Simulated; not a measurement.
# MgN2Mo2, a composed functional: a self-consistent calculation at fixed positions

Program: an electronic-structure code (development build), plane waves with its own PAW datasets. The cell is a known structure type with other elements put in, at an estimated volume. It was generated, and needn't be a real material.

## Input

Lengths are in Å, energies in eV and positions fractional. Keys for the starting density, mixing and convergence are left out.

```yaml
crystal:
  lattice:
    - [1.618042, 2.802526, 0.0]
    - [-1.618042, 2.802526, 0.0]
    - [0.0, 0.0, 5.571412]
  atoms:
    - { symbol: Mg, position: [0.0, 0.0, 0.0], spin: 0.0 }
    - { symbol: "N", position: [0.33333, 0.33334, 0.2759], spin: 0.0 }
    - { symbol: "N", position: [0.66667, 0.66666, 0.7241], spin: 0.0 }
    - { symbol: Mo, position: [0.33333, 0.33334, 0.622], spin: 2.0 }
    - { symbol: Mo, position: [0.66667, 0.66666, 0.378], spin: 2.0 }
kpoints:
  mp_grid: { grid: [4, 4, 2], shift: [0, 0, 0] }
magnetization:
  spin_polarized: true
scf:
  occupations: { method: fermi_dirac, width: 0.0463 }
hamiltonian:
  pseudopotentials: { kind: paw }
  xc: { exchange: pbesol, correlation: pbesol, exx: { coeff: 0.07 } }
basis:
  ecutwfc: 420
```

## Result

The hybrid ran on the mesh above. Its free energy and density were then corrected to a 6×6×3 mesh, by adding the change that a PBEsol run showed between the two meshes.

- Free energy: -12473.0051 eV per cell, -2494.6010 eV per atom (its zero depends on the PAW datasets)
- Valence electrons: 48
- k-points at the start of the run: 8
- Spin: collinear, with every site's spin moment under 0.01 μB

Electrons near each atom are the smooth valence density's integral over a sphere (radii in Å: Mg 1.40, N 1.02, Mo 1.40). The spheres may overlap, only waves up to 11 Å⁻¹ are summed, and the values aren't ionic charges.

| Atom | Electrons |
|---|---|
| Mg 1 | 9.31 |
| N 2 | 5.39 |
| N 3 | 5.39 |
| Mo 4 | 14.58 |
| Mo 5 | 14.58 |

Long-wave Fourier components of the smooth valence density, as its integral over the cell times exp(-iG·r), in electrons:

| h k l | d, Å | Re | Im |
|---|---|---|---|
| 0 0 1 | 5.571 | -9.37 | 0.00 |
| 1 1 0 | 2.803 | -3.67 | 0.00 |
| 0 1 0 | 2.803 | -3.67 | 0.00 |
| 1 0 0 | 2.803 | -3.67 | 0.00 |
| 0 0 2 | 2.786 | 1.53 | 0.00 |
| 1 1 1 | 2.504 | 8.83 | 0.00 |
| 1 1 -1 | 2.504 | 14.2 | 0.00 |
| 0 1 1 | 2.504 | 14.2 | 0.00 |
| 0 1 -1 | 2.504 | 8.83 | 0.00 |
| 1 0 1 | 2.504 | 14.2 | 0.00 |
| 1 0 -1 | 2.504 | 8.83 | 0.00 |
| 1 1 2 | 1.976 | 13.7 | 0.00 |
| 1 1 -2 | 1.976 | 1.21 | 0.00 |
| 0 1 2 | 1.976 | 1.21 | 0.00 |

This state isn't known to be the ground state.
